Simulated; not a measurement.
# Ca8Pt8N8, r2SCAN: a self-consistent calculation at fixed positions

Program: an electronic-structure code (development build), plane waves with its own PAW datasets. The cell is disordered. It was generated, and needn't be a real material.

## Input

Lengths are in Å, energies in eV and positions fractional. Keys for the starting density, mixing and convergence are left out.

```yaml
crystal:
  lattice:
    - [8.174868, 0.709199, -1.736301]
    - [-0.514633, 7.39744, -0.217902]
    - [0.59177, -0.972063, 7.10343]
  atoms:
    - { symbol: Ca, position: [0.008234, 0.455931, 0.80492] }
    - { symbol: Ca, position: [0.652093, 0.32337, 0.801184] }
    - { symbol: Ca, position: [0.66788, 0.697481, 0.726752] }
    - { symbol: Ca, position: [0.612399, 0.804244, 0.313383] }
    - { symbol: Ca, position: [0.921093, 0.794172, 0.096344] }
    - { symbol: Ca, position: [0.300841, 0.71656, 0.658687] }
    - { symbol: Ca, position: [0.947077, 0.715245, 0.509322] }
    - { symbol: Ca, position: [0.999587, 0.119428, 0.486938] }
    - { symbol: Pt, position: [0.531616, 0.970957, 0.986357] }
    - { symbol: Pt, position: [0.304338, 0.499577, 0.069846] }
    - { symbol: Pt, position: [0.021919, 0.166141, 0.105131] }
    - { symbol: Pt, position: [0.493024, 0.013734, 0.630757] }
    - { symbol: Pt, position: [0.71451, 0.44042, 0.196486] }
    - { symbol: Pt, position: [0.4922, 0.232613, 0.266219] }
    - { symbol: Pt, position: [0.223261, 0.358625, 0.377114] }
    - { symbol: Pt, position: [0.856352, 0.013652, 0.792452] }
    - { symbol: "N", position: [0.356278, 0.011582, 0.349566] }
    - { symbol: "N", position: [0.164164, 0.63819, 0.318545] }
    - { symbol: "N", position: [0.163516, 0.065215, 0.844012] }
    - { symbol: "N", position: [0.956563, 0.396536, 0.337528] }
    - { symbol: "N", position: [0.317638, 0.771623, 0.263408] }
    - { symbol: "N", position: [0.296911, 0.413065, 0.752479] }
    - { symbol: "N", position: [0.680678, 0.127765, 0.474264] }
    - { symbol: "N", position: [0.051358, 0.466969, 0.148179] }
kpoints:
  mp_grid: { grid: [2, 3, 3], shift: [0.0, 0.0, 0.0] }
magnetization:
  spin_polarized: false
scf:
  occupations: { method: fermi_dirac }
  lower_state_search: "off"
hamiltonian:
  pseudopotentials: { kind: paw }
  xc: r2scan
basis:
  ecutwfc: 500
```

## Result

- Free energy: -117928.7633 eV per cell, -4913.6985 eV per atom (its zero depends on the PAW datasets)
- Energy extrapolated to zero smearing: -117928.5461 eV per cell
- Valence electrons: 264
- k-points at the start of the run: 10
- Spin: not polarised

Electrons near each atom are the smooth valence density's integral over a sphere (radii in Å: Ca 1.40, Pt 1.40, N 1.02). The spheres may overlap, only waves up to 11 Å⁻¹ are summed, and the values aren't ionic charges.

| Atom | Electrons |
|---|---|
| Ca 1 | 8.58 |
| Ca 2 | 8.58 |
| Ca 3 | 8.68 |
| Ca 4 | 8.65 |
| Ca 5 | 8.52 |
| Ca 6 | 8.53 |
| Ca 7 | 8.68 |
| Ca 8 | 8.55 |
| Pt 9 | 16.95 |
| Pt 10 | 16.85 |
| Pt 11 | 17.02 |
| Pt 12 | 17.05 |
| Pt 13 | 16.94 |
| Pt 14 | 16.96 |
| Pt 15 | 17.05 |
| Pt 16 | 17.00 |
| N 17 | 4.54 |
| N 18 | 4.71 |
| N 19 | 4.32 |
| N 20 | 4.70 |
| N 21 | 4.55 |
| N 22 | 4.49 |
| N 23 | 4.54 |
| N 24 | 4.69 |

Long-wave Fourier components of the smooth valence density, as its integral over the cell times exp(-iG·r), in electrons:

| h k l | d, Å | Re | Im |
|---|---|---|---|
| 1 0 0 | 8.310 | -8.85 | -0.75 |
| 0 1 0 | 7.311 | 7.58 | -27.1 |
| 0 0 1 | 7.026 | 8.90 | -24.2 |
| 1 0 -1 | 5.759 | 21.6 | 6.98 |
| 0 1 -1 | 5.553 | 16.4 | -37.6 |
| 1 -1 0 | 5.490 | -10.8 | 28.6 |
| 1 1 0 | 5.489 | -24.4 | 19.7 |
| 1 0 1 | 5.043 | -13.3 | 7.96 |
| 1 1 -1 | 4.860 | 16.1 | -8.33 |
| 0 1 1 | 4.688 | -26.3 | 26.9 |
| 1 -1 1 | 4.407 | -5.31 | 4.73 |
| 1 -1 -1 | 4.249 | 20.4 | 16.6 |
| 2 0 0 | 4.155 | 19.6 | -2.05 |
| 1 1 1 | 3.935 | 9.60 | 1.82 |

This state isn't known to be the ground state.
